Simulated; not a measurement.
# Br2K2F8, r2SCAN: a self-consistent calculation at fixed positions

Program: an electronic-structure code (development build), plane waves with its own PAW datasets. The cell is a slab in vacuum. It was generated, and needn't be a real material.

## Input

Lengths are in Å, energies in eV and positions fractional. Keys for the starting density, mixing and convergence are left out.

```yaml
crystal:
  lattice:
    - [11.17657, 0.0, 0.0]
    - [3.776572, 7.895923, 0.0]
    - [0.0, 0.0, 15.2525]
  atoms:
    - { symbol: Br, position: [0.866538, 0.413399, 0.052221] }
    - { symbol: Br, position: [0.859584, 0.916221, 0.051823] }
    - { symbol: K, position: [0.1897, 0.011256, 0.112959] }
    - { symbol: K, position: [0.200533, 0.475014, 0.131458] }
    - { symbol: F, position: [0.052005, 0.309627, 0.082649] }
    - { symbol: F, position: [0.946964, 0.691734, 0.119818] }
    - { symbol: F, position: [0.166791, 0.750191, 0.023493] }
    - { symbol: F, position: [0.953343, 0.022165, 0.136756] }
    - { symbol: F, position: [0.439078, 0.731889, 0.140892] }
    - { symbol: F, position: [0.717792, 0.492266, 0.033263] }
    - { symbol: F, position: [0.456223, 0.43497, 0.128769] }
    - { symbol: F, position: [0.570632, 0.07038, 0.082031] }
kpoints:
  mp_grid: { grid: [2, 3, 1], shift: [0.0, 0.0, 0.0] }
magnetization:
  spin_polarized: false
scf:
  occupations: { method: fermi_dirac, width: 0.052 }
  lower_state_search: "off"
hamiltonian:
  pseudopotentials: { kind: paw }
  xc: r2scan
basis:
  ecutwfc: 500
```

## Result

- Free energy: -15132.7720 eV per cell, -1261.0643 eV per atom (its zero depends on the PAW datasets)
- Energy extrapolated to zero smearing: -15132.6355 eV per cell
- Valence electrons: 88
- k-points at the start of the run: 4
- Spin: not polarised

Electrons near each atom are the smooth valence density's integral over a sphere (radii in Å: Br 1.40, K 1.40, F 0.96). The spheres may overlap, only waves up to 11 Å⁻¹ are summed, and the values aren't ionic charges.

| Atom | Electrons |
|---|---|
| Br 1 | 7.59 |
| Br 2 | 5.62 |
| K 3 | 7.82 |
| K 4 | 7.80 |
| F 5 | 6.73 |
| F 6 | 6.55 |
| F 7 | 6.54 |
| F 8 | 6.54 |
| F 9 | 6.44 |
| F 10 | 6.92 |
| F 11 | 6.43 |
| F 12 | 6.44 |

Long-wave Fourier components of the smooth valence density, as its integral over the cell times exp(-iG·r), in electrons:

| h k l | d, Å | Re | Im |
|---|---|---|---|
| 0 0 1 | 15.252 | 69.8 | -46.1 |
| 1 0 0 | 10.083 | 15.8 | -4.72 |
| 1 0 1 | 8.411 | 7.21 | -7.17 |
| 1 0 -1 | 8.411 | 20.6 | 5.01 |
| 1 1 0 | 8.155 | 8.77 | 1.10 |
| 0 1 0 | 7.896 | -5.75 | 5.04 |
| 0 0 2 | 7.626 | 27.4 | -66.4 |
| 1 1 1 | 7.192 | 8.45 | -4.48 |
| 1 1 -1 | 7.192 | 4.01 | 4.22 |
| 0 1 1 | 7.012 | -2.89 | 5.46 |
| 0 1 -1 | 7.012 | -6.89 | 1.75 |
| 1 0 2 | 6.082 | 1.50 | -3.14 |
| 1 0 -2 | 6.082 | 16.4 | 16.7 |
| 1 1 2 | 5.570 | 3.57 | -7.22 |

This state isn't known to be the ground state.
